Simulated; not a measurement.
# Cl8Li4Cd2, a composed functional: a self-consistent calculation at fixed positions

Program: an electronic-structure code (development build), plane waves with its own PAW datasets. The cell is a slab in vacuum. It was generated, and needn't be a real material.

## Input

Lengths are in Å, energies in eV and positions fractional. Keys for the starting density, mixing and convergence are left out.

```yaml
crystal:
  lattice:
    - [7.469562, 0.0, 0.0]
    - [3.808098, 6.574411, 0.0]
    - [0.0, 0.0, 17.48713]
  atoms:
    - { symbol: Cl, position: [0.486672, 0.457153, 0.227418] }
    - { symbol: Cl, position: [0.313177, 0.787915, 0.042871] }
    - { symbol: Cl, position: [0.283191, 0.305556, 0.043412] }
    - { symbol: Cl, position: [0.768386, 0.318216, 0.037509] }
    - { symbol: Cl, position: [0.968366, 0.461986, 0.22373] }
    - { symbol: Cl, position: [0.776553, 0.814263, 0.044957] }
    - { symbol: Cl, position: [0.449111, 0.977717, 0.229419] }
    - { symbol: Cl, position: [0.960775, 0.982007, 0.231852] }
    - { symbol: Li, position: [0.789772, 0.799402, 0.303749] }
    - { symbol: Li, position: [0.309272, 0.77083, 0.296744] }
    - { symbol: Li, position: [0.632547, 0.644681, 0.141505] }
    - { symbol: Li, position: [0.796862, 0.33696, 0.313531] }
    - { symbol: Cd, position: [0.311205, 0.284211, 0.182202] }
    - { symbol: Cd, position: [0.007668, 0.962075, 0.104803] }
kpoints:
  mp_grid: { grid: [3, 3, 1], shift: [0.5, 0.5, 0.0] }
magnetization:
  spin_polarized: false
scf:
  occupations: { method: fermi_dirac }
  lower_state_search: "off"
hamiltonian:
  pseudopotentials: { kind: paw }
  xc: { exchange: r2scan, correlation: pbe }
basis:
  ecutwfc: 500
```

## Result

- Free energy: -26041.0620 eV per cell, -1860.0759 eV per atom (its zero depends on the PAW datasets)
- Energy extrapolated to zero smearing: -26040.9648 eV per cell
- Valence electrons: 108
- k-points at the start of the run: 5
- Spin: not polarised

Electrons near each atom are the smooth valence density's integral over a sphere (radii in Å: Cl 1.28, Li 1.40, Cd 1.40). The spheres may overlap, only waves up to 11 Å⁻¹ are summed, and the values aren't ionic charges.

| Atom | Electrons |
|---|---|
| Cl 1 | 6.31 |
| Cl 2 | 6.29 |
| Cl 3 | 6.15 |
| Cl 4 | 6.14 |
| Cl 5 | 6.33 |
| Cl 6 | 6.15 |
| Cl 7 | 6.41 |
| Cl 8 | 6.37 |
| Li 9 | 2.35 |
| Li 10 | 2.49 |
| Li 11 | 2.44 |
| Li 12 | 2.39 |
| Cd 13 | 19.00 |
| Cd 14 | 18.84 |

Long-wave Fourier components of the smooth valence density, as its integral over the cell times exp(-iG·r), in electrons:

| h k l | d, Å | Re | Im |
|---|---|---|---|
| 0 0 1 | 17.487 | 53.6 | -74.5 |
| 0 0 2 | 8.744 | -16.5 | -50.5 |
| 0 1 0 | 6.574 | 11.4 | -10.0 |
| 1 1 0 | 6.526 | 4.25 | 8.12 |
| 1 0 0 | 6.464 | 8.02 | -12.5 |
| 0 1 1 | 6.154 | -0.20 | -9.35 |
| 0 1 -1 | 6.154 | 20.6 | 2.64 |
| 1 1 1 | 6.114 | 13.5 | 6.70 |
| 1 1 -1 | 6.114 | -0.17 | 4.09 |
| 1 0 1 | 6.063 | -3.41 | -10.0 |
| 1 0 -1 | 6.063 | 20.0 | -3.33 |
| 0 0 3 | 5.829 | -12.6 | -3.67 |
| 0 1 2 | 5.255 | -2.29 | -0.69 |
| 0 1 -2 | 5.255 | 13.7 | 22.2 |

This state isn't known to be the ground state.
